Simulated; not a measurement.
# CaF6, PBE: a self-consistent calculation at fixed positions

Program: an electronic-structure code (development build), plane waves with its own PAW datasets. The cell is a crystal's, with a point defect. It was generated, and needn't be a real material.

## Input

Lengths are in Å, energies in eV and positions fractional. Keys for the starting density, mixing and convergence are left out.

```yaml
crystal:
  lattice:
    - [2.826163, -4.775973, 0.118245]
    - [-2.681437, 1.547602, 5.039349]
    - [-2.372737, -4.514187, 0.125092]
  atoms:
    - { symbol: Ca, position: [0.002662, 0.49771, 0.509791] }
    - { symbol: F, position: [0.149439, 0.811722, 0.765264] }
    - { symbol: F, position: [0.515099, 0.761861, 0.096389] }
    - { symbol: F, position: [0.923196, 0.804331, 0.331941] }
    - { symbol: F, position: [0.857911, 0.229405, 0.234984] }
    - { symbol: F, position: [0.453772, 0.220704, 0.903942] }
    - { symbol: F, position: [0.10241, 0.229231, 0.657878] }
kpoints:
  mp_grid: { grid: [5, 4, 4], shift: [0.0, 0.5, 0.0] }
magnetization:
  spin_polarized: false
scf:
  occupations: { method: fermi_dirac, width: 0.0221 }
  lower_state_search: "off"
hamiltonian:
  pseudopotentials: { kind: paw }
  xc: pbe
basis:
  ecutwfc: 420
```

## Result

- Free energy: -6656.7817 eV per cell, -950.9688 eV per atom (its zero depends on the PAW datasets)
- Energy extrapolated to zero smearing: -6656.7460 eV per cell
- Valence electrons: 52
- k-points at the start of the run: 40
- Spin: not polarised

Electrons near each atom are the smooth valence density's integral over a sphere (radii in Å: Ca 1.40, F 0.96). The spheres may overlap, only waves up to 11 Å⁻¹ are summed, and the values aren't ionic charges.

| Atom | Electrons |
|---|---|
| Ca 1 | 8.60 |
| F 2 | 6.38 |
| F 3 | 6.44 |
| F 4 | 6.38 |
| F 5 | 6.41 |
| F 6 | 6.40 |
| F 7 | 6.43 |

Long-wave Fourier components of the smooth valence density, as its integral over the cell times exp(-iG·r), in electrons:

| h k l | d, Å | Re | Im |
|---|---|---|---|
| 0 1 0 | 5.071 | 0.33 | -0.78 |
| 1 0 1 | 4.489 | -5.12 | -0.51 |
| 1 -1 0 | 4.484 | -5.06 | -0.25 |
| 0 0 1 | 4.140 | -2.07 | 0.19 |
| 1 0 0 | 4.051 | 12.6 | -2.27 |
| 1 -1 1 | 3.862 | 11.2 | 0.00 |
| 0 1 1 | 3.819 | 12.0 | 0.99 |
| 1 1 1 | 3.016 | 4.36 | -2.78 |
| 1 -2 0 | 2.933 | 1.31 | -3.32 |
| 0 1 -1 | 2.819 | 0.96 | 0.20 |
| 2 -1 1 | 2.772 | -10.4 | -1.56 |
| 1 -1 -1 | 2.590 | -6.11 | -0.99 |
| 1 1 0 | 2.583 | -2.20 | -1.23 |
| 1 0 2 | 2.540 | -9.44 | -0.61 |

This state isn't known to be the ground state.
